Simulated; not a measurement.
# Mn2F4, a composed functional: a self-consistent calculation at fixed positions

Program: an electronic-structure code (development build), plane waves with its own PAW datasets. The cell is strained, with displaced atoms. It was generated, and needn't be a real material.

## Input

Lengths are in Å, energies in eV and positions fractional. Keys for the starting density, mixing and convergence are left out.

```yaml
crystal:
  lattice:
    - [4.777783, -0.009693, 0.055008]
    - [-0.009693, 5.056624, 0.080671]
    - [0.037366, 0.054799, 3.372454]
  atoms:
    - { symbol: Mn, position: [0.977788, 0.993202, 0.985215], spin: 4.5 }
    - { symbol: Mn, position: [0.498783, 0.479749, 0.49863], spin: -4.5 }
    - { symbol: F, position: [0.314919, 0.277639, 0.983825] }
    - { symbol: F, position: [0.189814, 0.816818, 0.488823] }
    - { symbol: F, position: [0.708306, 0.67781, 0.980987] }
    - { symbol: F, position: [0.82775, 0.197357, 0.540256] }
kpoints:
  mp_grid: { grid: [2, 2, 3], shift: [0, 0, 0] }
magnetization:
  spin_polarized: true
scf:
  occupations: { method: methfessel_paxton, width: 0.0822 }
hamiltonian:
  pseudopotentials: { kind: paw }
  xc:
    exchange: pbe
    correlation: pbe
    exx: [{ coeff: 0.376, omega: 0.456 }, { coeff: 0.132 }]
basis:
  ecutwfc: 420
```

## Result

The hybrid ran on the mesh above. Its free energy and density were then corrected to a 4×4×5 mesh, by adding the change that a PBE run showed between the two meshes.

- Free energy: -11034.8200 eV per cell, -1839.1367 eV per atom (its zero depends on the PAW datasets)
- Valence electrons: 58
- k-points at the start of the run: 8
- Spin: collinear
- Total spin moment of the cell: about 0.0 μB

Electrons near each atom are the smooth valence density's integral over a sphere (radii in Å: Mn 1.40, F 0.96). The spheres may overlap, only waves up to 11 Å⁻¹ are summed, and the values aren't ionic charges. The spin moments are the program's own, from other spheres that don't overlap.

| Atom | Electrons | Spin moment, μB |
|---|---|---|
| Mn 1 | 14.13 | 4.12 |
| Mn 2 | 13.84 | -4.28 |
| F 3 | 6.78 | -0.03 |
| F 4 | 6.77 | 0.03 |
| F 5 | 6.79 | -0.01 |
| F 6 | 6.81 | 0.03 |

Long-wave Fourier components of the smooth valence density, as its integral over the cell times exp(-iG·r), in electrons:

| h k l | d, Å | Re | Im |
|---|---|---|---|
| 0 1 0 | 5.055 | 0.92 | -1.82 |
| 1 0 0 | 4.777 | 1.10 | 1.62 |
| 1 -1 0 | 3.480 | 25.4 | -2.70 |
| 1 1 0 | 3.464 | 24.2 | 1.68 |
| 0 0 1 | 3.370 | 0.10 | 3.30 |
| 0 1 1 | 2.847 | 14.3 | 2.17 |
| 1 0 1 | 2.784 | 10.0 | 3.18 |
| 0 1 -1 | 2.763 | 11.0 | 0.32 |
| 1 0 -1 | 2.725 | 13.4 | 0.96 |
| 0 2 0 | 2.527 | 3.29 | 1.56 |
| 1 1 1 | 2.464 | -17.3 | 1.62 |
| 1 -1 -1 | 2.428 | 17.0 | -1.24 |
| 1 -1 1 | 2.414 | 14.9 | 1.17 |
| 2 0 0 | 2.388 | 4.07 | 4.39 |

This state isn't known to be the ground state.
